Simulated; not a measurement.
# Cd2C2O6, ωPBEh: a self-consistent calculation at fixed positions

Program: an electronic-structure code (development build), plane waves with its own PAW datasets. The cell is strained, with displaced atoms. It was generated, and needn't be a real material.

## Input

Lengths are in Å, energies in eV and positions fractional. Keys for the starting density, mixing and convergence are left out.

```yaml
crystal:
  lattice:
    - [2.499893, 4.291499, -0.065445]
    - [-2.568267, 4.330975, 0.011391]
    - [-0.062028, -2.908605, 5.520994]
  atoms:
    - { symbol: Cd, position: [0.003914, 0.018397, 0.01371] }
    - { symbol: Cd, position: [0.502806, 0.49862, 0.496257] }
    - { symbol: C, position: [0.242025, 0.236561, 0.732292] }
    - { symbol: C, position: [0.746026, 0.750952, 0.270888] }
    - { symbol: O, position: [0.510261, 0.973348, 0.743476] }
    - { symbol: O, position: [0.269711, 0.505581, 0.740508] }
    - { symbol: O, position: [0.981993, 0.242817, 0.741965] }
    - { symbol: O, position: [0.495936, 0.998259, 0.265249] }
    - { symbol: O, position: [0.754047, 0.487175, 0.246758] }
    - { symbol: O, position: [0.983303, 0.751416, 0.242366] }
kpoints:
  mp_grid: { grid: [3, 3, 2], shift: [0, 0, 0] }
magnetization:
  spin_polarized: false
scf:
  occupations: { method: cold, width: 0.0209 }
hamiltonian:
  pseudopotentials: { kind: paw }
  xc: wpbeh
basis:
  ecutwfc: 420
```

## Result

The hybrid ran on the mesh above. Its free energy and density were then corrected to a 4×4×3 mesh, by adding the change that a PBE run showed between the two meshes.

- Free energy: -20415.9533 eV per cell, -2041.5953 eV per atom (its zero depends on the PAW datasets)
- Valence electrons: 84
- k-points at the start of the run: 10
- Spin: not polarised

Electrons near each atom are the smooth valence density's integral over a sphere (radii in Å: Cd 1.40, C 1.06, O 0.95). The spheres may overlap, only waves up to 11 Å⁻¹ are summed, and the values aren't ionic charges.

| Atom | Electrons |
|---|---|
| Cd 1 | 18.50 |
| Cd 2 | 18.58 |
| C 3 | 5.23 |
| C 4 | 6.25 |
| O 5 | 5.88 |
| O 6 | 5.80 |
| O 7 | 5.94 |
| O 8 | 6.03 |
| O 9 | 6.03 |
| O 10 | 6.01 |

Long-wave Fourier components of the smooth valence density, as its integral over the cell times exp(-iG·r), in electrons:

| h k l | d, Å | Re | Im |
|---|---|---|---|
| 0 0 1 | 5.501 | -1.82 | -1.89 |
| 0 1 0 | 4.271 | 0.33 | -1.22 |
| 1 1 -1 | 4.184 | 0.58 | -2.06 |
| 1 0 0 | 4.162 | -0.53 | 1.28 |
| 1 0 -1 | 3.892 | 16.9 | 1.30 |
| 0 1 -1 | 3.849 | 16.5 | -0.58 |
| 1 1 0 | 3.801 | 16.8 | -3.31 |
| 0 1 1 | 3.040 | 38.1 | -1.64 |
| 1 1 -2 | 3.000 | 38.0 | 1.29 |
| 1 0 1 | 2.942 | 39.3 | -1.60 |
| 0 0 2 | 2.750 | -3.60 | -2.54 |
| 1 0 -2 | 2.669 | 1.19 | 2.73 |
| 0 1 -2 | 2.615 | 0.44 | -0.46 |
| 1 1 1 | 2.604 | 0.97 | -1.29 |

This state isn't known to be the ground state.
